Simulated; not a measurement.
# Ca8Au8Pb4Ga5Ti5Co10, a composed functional: a self-consistent calculation at fixed positions

Program: an electronic-structure code (development build), plane waves with its own PAW datasets. The cell is a stack of two films. It was generated, and needn't be a real material.

## Input

Lengths are in Å, energies in eV and positions fractional. Keys for the starting density, mixing and convergence are left out.

```yaml
crystal:
  lattice:
    - [6.732621, 0.063986, -0.038852]
    - [0.036679, 3.981711, 0.13437]
    - [-0.153577, 0.92658, 27.389273]
  atoms:
    - { symbol: Ca, position: [0.401382, 0.056287, 0.241683] }
    - { symbol: Ca, position: [0.405077, 0.070666, 0.566341] }
    - { symbol: Ca, position: [0.901194, 0.056082, 0.28786] }
    - { symbol: Ca, position: [0.901238, 0.082844, 0.617842] }
    - { symbol: Ca, position: [0.052148, 0.075386, 0.125564] }
    - { symbol: Ca, position: [0.058003, 0.051868, 0.449701] }
    - { symbol: Ca, position: [0.541, 0.061675, 0.078314] }
    - { symbol: Ca, position: [0.556055, 0.068207, 0.402079] }
    - { symbol: Au, position: [0.85041, 0.563001, 0.059015] }
    - { symbol: Au, position: [0.846423, 0.556831, 0.387182] }
    - { symbol: Au, position: [0.342641, 0.573982, 0.143194] }
    - { symbol: Au, position: [0.347074, 0.567366, 0.467656] }
    - { symbol: Au, position: [0.611733, 0.555891, 0.306317] }
    - { symbol: Au, position: [0.600714, 0.571619, 0.632026] }
    - { symbol: Au, position: [0.101415, 0.553913, 0.224542] }
    - { symbol: Au, position: [0.105767, 0.569438, 0.548674] }
    - { symbol: Pb, position: [0.724812, 0.571112, 0.182515] }
    - { symbol: Pb, position: [0.737356, 0.556309, 0.51106] }
    - { symbol: Pb, position: [0.21872, 0.56094, 0.021078] }
    - { symbol: Pb, position: [0.229478, 0.562852, 0.347403] }
    - { symbol: Ga, position: [0.408596, 0.520691, 0.698462] }
    - { symbol: Ga, position: [0.912774, 0.01036, 0.765664] }
    - { symbol: Ga, position: [0.403131, 0.516296, 0.830353] }
    - { symbol: Ga, position: [0.90486, 0.020649, 0.896307] }
    - { symbol: Ga, position: [0.406229, 0.522709, 0.962014] }
    - { symbol: Ti, position: [0.905611, 0.507875, 0.698392] }
    - { symbol: Ti, position: [0.418745, 0.024876, 0.767531] }
    - { symbol: Ti, position: [0.901143, 0.531145, 0.83152] }
    - { symbol: Ti, position: [0.40263, 0.029295, 0.896376] }
    - { symbol: Ti, position: [0.901321, 0.524177, 0.964138] }
    - { symbol: Co, position: [0.651287, 0.028727, 0.700021] }
    - { symbol: Co, position: [0.16192, 0.501362, 0.765316] }
    - { symbol: Co, position: [0.653108, 0.001089, 0.831238] }
    - { symbol: Co, position: [0.164654, 0.527035, 0.896298] }
    - { symbol: Co, position: [0.661385, 0.023347, 0.963756] }
    - { symbol: Co, position: [0.159149, 0.003464, 0.695899] }
    - { symbol: Co, position: [0.642821, 0.493841, 0.767075] }
    - { symbol: Co, position: [0.151458, 0.022794, 0.8293] }
    - { symbol: Co, position: [0.665378, 0.511008, 0.898335] }
    - { symbol: Co, position: [0.148469, 0.022613, 0.962369] }
kpoints:
  mp_grid: { grid: [3, 5, 1], shift: [0.5, 0.0, 0.0] }
magnetization:
  spin_polarized: false
scf:
  occupations: { method: fermi_dirac }
  lower_state_search: "off"
hamiltonian:
  pseudopotentials: { kind: paw }
  xc:
    exchange: { pbe: { weight: 1.0, kappa: 1.049, mu: 0.269 } }
    correlation: lyp
basis:
  ecutwfc: 420
```

## Result

- Free energy: -251496.4592 eV per cell, -6287.4115 eV per atom (its zero depends on the PAW datasets)
- Energy extrapolated to zero smearing: -251496.0135 eV per cell
- Valence electrons: 583
- k-points at the start of the run: 8
- Spin: not polarised

Electrons near each atom are the smooth valence density's integral over a sphere (radii in Å: Ca 1.40, Au 1.40, Pb 1.40, Ga 1.40, Ti 1.40, Co 1.39). The spheres may overlap, only waves up to 11 Å⁻¹ are summed, and the values aren't ionic charges.

| Atom | Electrons |
|---|---|
| Ca 1 | 8.53 |
| Ca 2 | 8.53 |
| Ca 3 | 8.55 |
| Ca 4 | 8.68 |
| Ca 5 | 8.54 |
| Ca 6 | 8.56 |
| Ca 7 | 8.52 |
| Ca 8 | 8.56 |
| Au 9 | 17.98 |
| Au 10 | 18.01 |
| Au 11 | 18.00 |
| Au 12 | 17.98 |
| Au 13 | 17.99 |
| Au 14 | 18.13 |
| Au 15 | 17.99 |
| Au 16 | 17.98 |
| Pb 17 | 12.16 |
| Pb 18 | 12.14 |
| Pb 19 | 12.71 |
| Pb 20 | 12.16 |
| Ga 21 | 12.66 |
| Ga 22 | 12.60 |
| Ga 23 | 12.72 |
| Ga 24 | 12.64 |
| Ga 25 | 12.99 |
| Ti 26 | 11.12 |
| Ti 27 | 11.44 |
| Ti 28 | 11.37 |
| Ti 29 | 11.35 |
| Ti 30 | 11.25 |
| Co 31 | 16.90 |
| Co 32 | 17.04 |
| Co 33 | 17.15 |
| Co 34 | 17.06 |
| Co 35 | 16.72 |
| Co 36 | 16.68 |
| Co 37 | 17.09 |
| Co 38 | 17.10 |
| Co 39 | 17.08 |
| Co 40 | 17.03 |

Long-wave Fourier components of the smooth valence density, as its integral over the cell times exp(-iG·r), in electrons:

| h k l | d, Å | Re | Im |
|---|---|---|---|
| 0 0 1 | 27.341 | 59.5 | 106 |
| 0 0 2 | 13.670 | -36.4 | 60.5 |
| 0 0 3 | 9.114 | -8.65 | -0.73 |
| 0 0 4 | 6.835 | 13.0 | 27.5 |
| 1 0 0 | 6.731 | -0.71 | -0.95 |
| 1 0 -1 | 6.555 | 13.0 | 2.44 |
| 1 0 1 | 6.518 | 2.05 | -13.9 |
| 1 0 -2 | 6.069 | 16.6 | -11.3 |
| 1 0 2 | 6.010 | 6.34 | -6.91 |
| 0 0 5 | 5.468 | -16.9 | 28.1 |
| 1 0 -3 | 5.447 | -9.31 | 30.8 |
| 1 0 3 | 5.383 | -1.96 | 34.9 |
| 1 0 -4 | 4.826 | -0.89 | -18.0 |
| 1 0 4 | 4.767 | 24.8 | -30.7 |

This state isn't known to be the ground state.
